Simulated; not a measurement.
# Si4Yb2Pt4, PBE +U: a self-consistent calculation at fixed positions

Program: an electronic-structure code (development build), plane waves with its own PAW datasets. The cell is a known structure type with other elements put in, at an estimated volume. It was generated, and needn't be a real material.

## Input

Lengths are in Å, energies in eV and positions fractional. Keys for the starting density, mixing and convergence are left out.

```yaml
crystal:
  lattice:
    - [0.0, 4.11869663, 0.0]
    - [4.11869663, 0.0, 0.0]
    - [4.11869663, 4.11869663, -9.49474207]
  atoms:
    - { symbol: Si, position: [0.375, 0.375, 0.125] }
    - { symbol: Si, position: [0.375, 0.375, 0.625] }
    - { symbol: Si, position: [0.625, 0.625, 0.375] }
    - { symbol: Si, position: [0.625, 0.625, 0.875] }
    - { symbol: Yb, position: [0.0, 0.0, 0.0] }
    - { symbol: Yb, position: [0.0, 0.0, 0.5] }
    - { symbol: Pt, position: [0.75, 0.25, 0.25] }
    - { symbol: Pt, position: [0.75, 0.25, 0.75] }
    - { symbol: Pt, position: [0.25, 0.75, 0.25] }
    - { symbol: Pt, position: [0.25, 0.75, 0.75] }
kpoints:
  mp_grid: { grid: [5, 5, 2], shift: [0.5, 0.5, 0.0] }
magnetization:
  spin_polarized: false
scf:
  occupations: { method: fermi_dirac }
hamiltonian:
  pseudopotentials: { kind: paw }
  xc: pbe
  hubbard:
    projectors: all-electron-ortho-atomic
    sites: [{ species: Yb, l: f, u_eff: 3.76 }]
basis:
  ecutwfc: 420
```

## Result

- Free energy: -80233.0865 eV per cell, -8023.3086 eV per atom (its zero depends on the PAW datasets)
- Energy extrapolated to zero smearing: -80232.9761 eV per cell
- Valence electrons: 136
- k-points at the start of the run: 18
- Spin: not polarised

Electrons near each atom are the smooth valence density's integral over a sphere (radii in Å: Si 1.40, Yb 1.40, Pt 1.40). The spheres may overlap, only waves up to 11 Å⁻¹ are summed, and the values aren't ionic charges.

| Atom | Electrons |
|---|---|
| Si 1 | 4.10 |
| Si 2 | 4.10 |
| Si 3 | 4.10 |
| Si 4 | 4.10 |
| Yb 5 | 22.18 |
| Yb 6 | 22.18 |
| Pt 7 | 17.41 |
| Pt 8 | 17.41 |
| Pt 9 | 17.41 |
| Pt 10 | 17.41 |

Eigenvalues of the Hubbard occupation matrices (for one spin):

- Yb 5 4f: 0.97 0.98 0.98 0.99 0.99 0.99 0.99
- Yb 6 4f: 0.97 0.98 0.98 0.99 0.99 0.99 0.99

Long-wave Fourier components of the smooth valence density, as its integral over the cell times exp(-iG·r), in electrons:

| h k l | d, Å | Re | Im |
|---|---|---|---|
| 0 0 2 | 4.747 | -17.7 | 0.00 |
| 0 1 0 | 3.779 | 32.0 | 0.00 |
| 0 1 2 | 3.779 | 32.0 | 0.00 |
| 1 0 0 | 3.779 | 32.0 | 0.00 |
| 1 0 2 | 3.779 | 32.0 | 0.00 |
| 1 1 2 | 2.912 | -5.95 | 0.00 |
| 1 -1 0 | 2.912 | -5.94 | 0.00 |
| 0 1 4 | 2.510 | 30.8 | 0.00 |
| 0 1 -2 | 2.510 | 30.8 | 0.00 |
| 1 0 4 | 2.510 | 30.8 | 0.00 |
| 1 0 -2 | 2.510 | 30.8 | 0.00 |
| 1 1 0 | 2.482 | 64.3 | 0.00 |
| 1 1 4 | 2.482 | 64.3 | 0.00 |
| 1 -1 2 | 2.482 | 64.3 | 0.00 |

This state isn't known to be the ground state.
